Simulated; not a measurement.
# O12Al4, PBE: a self-consistent calculation at fixed positions

Program: an electronic-structure code (development build), plane waves with its own PAW datasets. The cell is a known structure type with other elements put in, then strained and with its atoms displaced. It was generated, and needn't be a real material.

## Input

Lengths are in Å, energies in eV and positions fractional. Keys for the starting density, mixing and convergence are left out.

```yaml
crystal:
  lattice:
    - [5.469535, 0.114969, -0.194518]
    - [0.121616, 6.170608, 0.159214]
    - [-0.128523, 0.099447, 3.616086]
  atoms:
    - { symbol: O, position: [0.008647, 0.264953, 0.951072] }
    - { symbol: O, position: [0.483951, 0.746191, 0.406481] }
    - { symbol: O, position: [0.509735, 0.253754, 0.554783] }
    - { symbol: O, position: [0.935874, 0.780621, 0.096313] }
    - { symbol: Al, position: [0.394865, 0.261562, 0.096768] }
    - { symbol: Al, position: [0.061536, 0.731075, 0.572994] }
    - { symbol: Al, position: [0.838289, 0.284963, 0.418638] }
    - { symbol: Al, position: [0.645291, 0.741146, 0.981527] }
    - { symbol: O, position: [0.18511, 0.034409, 0.41291] }
    - { symbol: O, position: [0.408644, 0.936352, 0.837562] }
    - { symbol: O, position: [0.657584, 0.412022, 0.088047] }
    - { symbol: O, position: [0.851433, 0.555569, 0.634962] }
    - { symbol: O, position: [0.796447, 0.959616, 0.623435] }
    - { symbol: O, position: [0.662531, 0.086763, 0.124942] }
    - { symbol: O, position: [0.30314, 0.576079, 0.944207] }
    - { symbol: O, position: [0.189785, 0.414414, 0.479816] }
kpoints:
  mp_grid: { grid: [4, 3, 5], shift: [0.0, 0.0, 0.0] }
magnetization:
  spin_polarized: false
scf:
  occupations: { method: fermi_dirac }
  lower_state_search: "off"
hamiltonian:
  pseudopotentials: { kind: paw }
  xc: pbe
basis:
  ecutwfc: 420
```

## Result

- Free energy: -8934.1870 eV per cell, -558.3867 eV per atom (its zero depends on the PAW datasets)
- Energy extrapolated to zero smearing: -8933.9898 eV per cell
- Valence electrons: 84
- k-points at the start of the run: 31
- Spin: not polarised

Electrons near each atom are the smooth valence density's integral over a sphere (radii in Å: O 0.95, Al 1.40). The spheres may overlap, only waves up to 11 Å⁻¹ are summed, and the values aren't ionic charges.

| Atom | Electrons |
|---|---|
| O 1 | 5.53 |
| O 2 | 5.51 |
| O 3 | 5.70 |
| O 4 | 5.83 |
| Al 5 | 4.55 |
| Al 6 | 4.21 |
| Al 7 | 4.49 |
| Al 8 | 4.67 |
| O 9 | 5.42 |
| O 10 | 5.50 |
| O 11 | 5.86 |
| O 12 | 5.79 |
| O 13 | 5.51 |
| O 14 | 5.62 |
| O 15 | 5.52 |
| O 16 | 5.48 |

Long-wave Fourier components of the smooth valence density, as its integral over the cell times exp(-iG·r), in electrons:

| h k l | d, Å | Re | Im |
|---|---|---|---|
| 0 1 0 | 6.160 | 0.30 | -1.83 |
| 1 0 0 | 5.455 | -3.47 | 3.54 |
| 1 1 0 | 4.175 | -2.80 | 3.11 |
| 1 -1 0 | 3.998 | -2.90 | 1.52 |
| 0 0 1 | 3.605 | -0.75 | 0.75 |
| 0 1 1 | 3.189 | -2.61 | -0.57 |
| 1 0 -1 | 3.114 | 0.72 | 2.70 |
| 0 2 0 | 3.080 | 3.62 | 3.57 |
| 0 1 -1 | 3.039 | -1.00 | 1.49 |
| 1 0 1 | 2.912 | 2.17 | 5.16 |
| 1 -1 -1 | 2.805 | -3.63 | 5.16 |
| 1 1 -1 | 2.753 | 6.13 | 6.09 |
| 1 2 0 | 2.733 | 0.25 | -1.00 |
| 2 0 0 | 2.728 | -0.13 | 2.18 |

This state isn't known to be the ground state.
